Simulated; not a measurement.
# O2H2Gd2, PBE +U: a self-consistent calculation at fixed positions

Program: an electronic-structure code (development build), plane waves with its own PAW datasets. The cell is a known structure type with other elements put in, at an estimated volume. It was generated, and needn't be a real material.

## Input

Lengths are in Å, energies in eV and positions fractional. Keys for the starting density, mixing and convergence are left out.

```yaml
crystal:
  lattice:
    - [3.58510082, 0.0, 0.0]
    - [0.0, 3.69227857, 0.0]
    - [1.36704339, 0.0, 6.12730733]
  atoms:
    - { symbol: O, position: [0.164, 0.25, 0.236] }
    - { symbol: O, position: [0.836, 0.75, 0.764] }
    - { symbol: H, position: [0.073, 0.25, 0.389] }
    - { symbol: H, position: [0.927, 0.75, 0.611] }
    - { symbol: Gd, position: [0.32, 0.25, 0.821], spin: 7.0 }
    - { symbol: Gd, position: [0.68, 0.75, 0.179], spin: -7.0 }
kpoints:
  mp_grid: { grid: [5, 5, 3], shift: [0.5, 0.5, 0.0] }
magnetization:
  spin_polarized: true
scf:
  occupations: { method: fermi_dirac }
hamiltonian:
  pseudopotentials: { kind: paw }
  xc: pbe
  hubbard:
    projectors: all-electron-ortho-atomic
    sites: [{ species: Gd, l: f, u: 7.42, j: 0.7 }]
basis:
  ecutwfc: 420
```

## Result

- Free energy: -19832.6289 eV per cell, -3305.4382 eV per atom (its zero depends on the PAW datasets)
- Energy extrapolated to zero smearing: -19832.5974 eV per cell
- Valence electrons: 50
- k-points at the start of the run: 24
- Spin: collinear
- Total spin moment of the cell: about 0.0 μB

Electrons near each atom are the smooth valence density's integral over a sphere (radii in Å: O 0.95, H 0.66, Gd 1.40). The spheres may overlap, only waves up to 11 Å⁻¹ are summed, and the values aren't ionic charges. The spin moments are the program's own, from other spheres that don't overlap.

| Atom | Electrons | Spin moment, μB |
|---|---|---|
| O 1 | 5.85 | 0.01 |
| O 2 | 5.85 | -0.01 |
| H 3 | 1.12 | 0.00 |
| H 4 | 1.12 | 0.00 |
| Gd 5 | 15.77 | 7.05 |
| Gd 6 | 15.77 | -7.05 |

Long-wave Fourier components of the smooth valence density, as its integral over the cell times exp(-iG·r), in electrons:

| h k l | d, Å | Re | Im |
|---|---|---|---|
| 0 0 1 | 6.127 | 13.0 | 0.00 |
| 1 0 0 | 3.499 | -3.93 | 0.00 |
| 1 0 1 | 3.371 | 5.60 | 0.00 |
| 0 1 1 | 3.163 | 9.69 | 0.00 |
| 0 1 -1 | 3.163 | -9.69 | 0.00 |
| 0 0 2 | 3.064 | -21.8 | 0.00 |
| 1 0 -1 | 2.788 | -12.2 | 0.00 |
| 1 0 2 | 2.603 | 12.9 | 0.00 |
| 1 1 0 | 2.540 | -23.1 | 0.00 |
| 1 -1 0 | 2.540 | 23.1 | 0.00 |
| 1 1 1 | 2.490 | -18.1 | 0.00 |
| 1 -1 1 | 2.490 | 18.1 | 0.00 |
| 0 1 2 | 2.358 | 12.2 | 0.00 |
| 0 1 -2 | 2.358 | -12.2 | 0.00 |

This state isn't known to be the ground state.
